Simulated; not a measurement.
# Sn3Rh3Tm3, r2SCAN: a self-consistent calculation at fixed positions

Program: an electronic-structure code (development build), plane waves with its own PAW datasets. The cell is strained, with displaced atoms. It was generated, and needn't be a real material.

## Input

Lengths are in Å, energies in eV and positions fractional. Keys for the starting density, mixing and convergence are left out.

```yaml
crystal:
  lattice:
    - [3.682387, 6.42382, 0.020374]
    - [-3.693813, 6.430416, 0.038336]
    - [-0.008794, 0.016595, 3.65574]
  atoms:
    - { symbol: Sn, position: [0.75491, 0.268995, 0.459291] }
    - { symbol: Sn, position: [0.250545, 0.98836, 0.464481] }
    - { symbol: Sn, position: [0.051042, 0.680304, 0.570213] }
    - { symbol: Rh, position: [0.343636, 0.343793, 0.423336] }
    - { symbol: Rh, position: [0.674493, 0.632977, 0.472389] }
    - { symbol: Tm, position: [0.420598, 0.607773, 0.989291] }
    - { symbol: Tm, position: [0.59549, 0.991623, 0.976183] }
    - { symbol: Tm, position: [0.030074, 0.340807, 0.017306] }
    - { symbol: Rh, position: [0.972167, 0.022732, 0.987526] }
kpoints:
  mp_grid: { grid: [3, 3, 5], shift: [0.0, 0.0, 0.5] }
magnetization:
  spin_polarized: false
scf:
  occupations: { method: methfessel_paxton, width: 0.2638 }
  lower_state_search: standard
hamiltonian:
  pseudopotentials: { kind: paw }
  xc: r2scan
basis:
  ecutwfc: 500
```

## Result

- Free energy: -76131.6504 eV per cell, -8459.0723 eV per atom (its zero depends on the PAW datasets)
- Energy extrapolated to zero smearing: -76131.6143 eV per cell
- Valence electrons: 162
- k-points at the start of the run: 23
- Spin: not polarised

Electrons near each atom are the smooth valence density's integral over a sphere (radii in Å: Sn 1.40, Rh 1.40, Tm 1.40). The spheres may overlap, only waves up to 11 Å⁻¹ are summed, and the values aren't ionic charges.

| Atom | Electrons |
|---|---|
| Sn 1 | 12.74 |
| Sn 2 | 12.58 |
| Sn 3 | 12.48 |
| Rh 4 | 16.51 |
| Rh 5 | 16.53 |
| Tm 6 | 21.15 |
| Tm 7 | 20.94 |
| Tm 8 | 21.20 |
| Rh 9 | 16.72 |

Long-wave Fourier components of the smooth valence density, as its integral over the cell times exp(-iG·r), in electrons:

| h k l | d, Å | Re | Im |
|---|---|---|---|
| 1 1 0 | 6.427 | 3.92 | -9.56 |
| 0 1 0 | 6.402 | -4.83 | -7.12 |
| 1 0 0 | 6.393 | -3.52 | -2.44 |
| 1 2 0 | 3.708 | -4.13 | 15.7 |
| 2 1 0 | 3.702 | 7.34 | -12.0 |
| 1 -1 0 | 3.688 | 5.93 | 26.6 |
| 0 0 1 | 3.656 | 14.1 | -5.53 |
| 2 2 0 | 3.213 | 7.99 | -9.53 |
| 0 2 0 | 3.201 | 13.0 | -6.81 |
| 2 0 0 | 3.196 | 19.3 | -6.86 |
| 1 1 1 | 3.190 | -3.02 | -1.74 |
| 0 1 1 | 3.187 | 4.45 | 0.90 |
| 1 0 1 | 3.174 | 0.04 | 4.57 |
| 1 0 -1 | 3.173 | 5.10 | -2.16 |

This state isn't known to be the ground state.
